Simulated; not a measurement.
# NdMg, PBE0: a self-consistent calculation at fixed positions

Program: an electronic-structure code (development build), plane waves with its own PAW datasets. The cell matches entry 1523861 of the Crystallography Open Database, at 1.011 times its volume per atom.

## Input

Lengths are in Å, energies in eV and positions fractional. Keys for the starting density, mixing and convergence are left out.

```yaml
crystal:
  lattice:
    - [3.89573075, 0.0, 0.0]
    - [0.0, 3.89573075, 0.0]
    - [0.0, 0.0, 3.89573075]
  atoms:
    - { symbol: Nd, position: [0.5, 0.5, 0.5] }
    - { symbol: Mg, position: [0.0, 0.0, 0.0] }
kpoints:
  mp_grid: { grid: [3, 3, 3], shift: [0, 0, 0] }
magnetization:
  spin_polarized: false
scf:
  occupations: { method: fermi_dirac }
hamiltonian:
  pseudopotentials: { kind: paw }
  xc: pbe0
basis:
  ecutwfc: 420
```

## Result

The hybrid ran on the mesh above. Its free energy and density were then corrected to a 5×5×5 mesh, by adding the change that a PBE run showed between the two meshes.

- Free energy: -9253.1960 eV per cell, -4626.5980 eV per atom (its zero depends on the PAW datasets)
- Valence electrons: 24
- Spin: not polarised

Electrons near each atom are the smooth valence density's integral over a sphere (radii in Å: Nd 1.40, Mg 1.40). The spheres may overlap, only waves up to 11 Å⁻¹ are summed, and the values aren't ionic charges.

| Atom | Electrons |
|---|---|
| Nd 1 | 11.48 |
| Mg 2 | 8.94 |

Long-wave Fourier components of the smooth valence density, as its integral over the cell times exp(-iG·r), in electrons:

| h k l | d, Å | Re | Im |
|---|---|---|---|
| 0 0 1 | 3.896 | -0.61 | 0.00 |
| 0 1 0 | 3.896 | -0.62 | 0.00 |
| 1 0 0 | 3.896 | -0.60 | 0.00 |
| 0 1 1 | 2.755 | 12.6 | 0.00 |
| 0 1 -1 | 2.755 | 12.6 | 0.00 |
| 1 0 1 | 2.755 | 12.6 | 0.00 |
| 1 0 -1 | 2.755 | 12.6 | 0.00 |
| 1 1 0 | 2.755 | 12.6 | 0.00 |
| 1 -1 0 | 2.755 | 12.6 | 0.00 |
| 1 1 1 | 2.249 | 1.83 | 0.00 |
| 1 1 -1 | 2.249 | 1.83 | 0.00 |
| 1 -1 1 | 2.249 | 1.83 | 0.00 |
| 1 -1 -1 | 2.249 | 1.83 | 0.00 |
| 0 0 2 | 1.948 | 8.73 | 0.00 |

This state isn't known to be the ground state.
